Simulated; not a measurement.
# TmCOF, r2SCAN: a self-consistent calculation at fixed positions

Program: an electronic-structure code (development build), plane waves with its own PAW datasets. The system is an isolated atom, molecule or cluster in a periodic box.

## Input

Lengths are in Å, energies in eV and positions fractional. Keys for the starting density, mixing and convergence are left out.

```yaml
crystal:
  lattice:
    - [13.656433, 0.0, 0.0]
    - [0.0, 13.656433, 0.0]
    - [0.0, 0.0, 13.656433]
  atoms:
    - { symbol: Tm, position: [0.5, 0.5, 0.5] }
    - { symbol: C, position: [0.650040995, 0.5, 0.604088018] }
    - { symbol: O, position: [0.7192312, 0.5, 0.652087374] }
    - { symbol: F, position: [0.364421975, 0.5, 0.594054614] }
kpoints:
  mp_grid: { grid: [1, 1, 1], shift: [0.0, 0.0, 0.0] }
magnetization:
  spin_polarized: false
scf:
  occupations: { method: fermi_dirac }
  lower_state_search: standard
hamiltonian:
  pseudopotentials: { kind: paw }
  xc: r2scan
basis:
  ecutwfc: 500
```

## Result

- Free energy: -14549.7362 eV per cell, -3637.4340 eV per atom (its zero depends on the PAW datasets)
- Energy extrapolated to zero smearing: -14549.5559 eV per cell
- Valence electrons: 40
- k-points at the start of the run: 1
- Spin: not polarised

Electrons near each atom are the smooth valence density's integral over a sphere (radii in Å: Tm 1.40, C 1.06, O 0.95, F 0.96). The spheres may overlap, only waves up to 11 Å⁻¹ are summed, and the values aren't ionic charges.

| Atom | Electrons |
|---|---|
| Tm 1 | 20.84 |
| C 2 | 4.74 |
| O 3 | 5.98 |
| F 4 | 6.67 |

Long-wave Fourier components of the smooth valence density, as its integral over the cell times exp(-iG·r), in electrons:

| h k l | d, Å | Re | Im |
|---|---|---|---|
| 0 0 1 | 13.656 | -34.5 | 11.3 |
| 0 1 0 | 13.656 | -39.2 | 0.00 |
| 1 0 0 | 13.656 | -30.2 | 3.48 |
| 0 1 1 | 9.657 | 33.9 | -11.1 |
| 0 1 -1 | 9.657 | 33.9 | 11.1 |
| 1 0 1 | 9.657 | 24.3 | -6.14 |
| 1 0 -1 | 9.657 | 31.3 | 3.67 |
| 1 1 0 | 9.657 | 29.6 | -3.37 |
| 1 -1 0 | 9.657 | 29.6 | -3.37 |
| 1 1 1 | 7.885 | -23.9 | 5.99 |
| 1 1 -1 | 7.885 | -30.6 | -3.65 |
| 1 -1 1 | 7.885 | -23.9 | 5.99 |
| 1 -1 -1 | 7.885 | -30.6 | -3.65 |
| 0 0 2 | 6.828 | 22.3 | -15.3 |

This state isn't known to be the ground state.
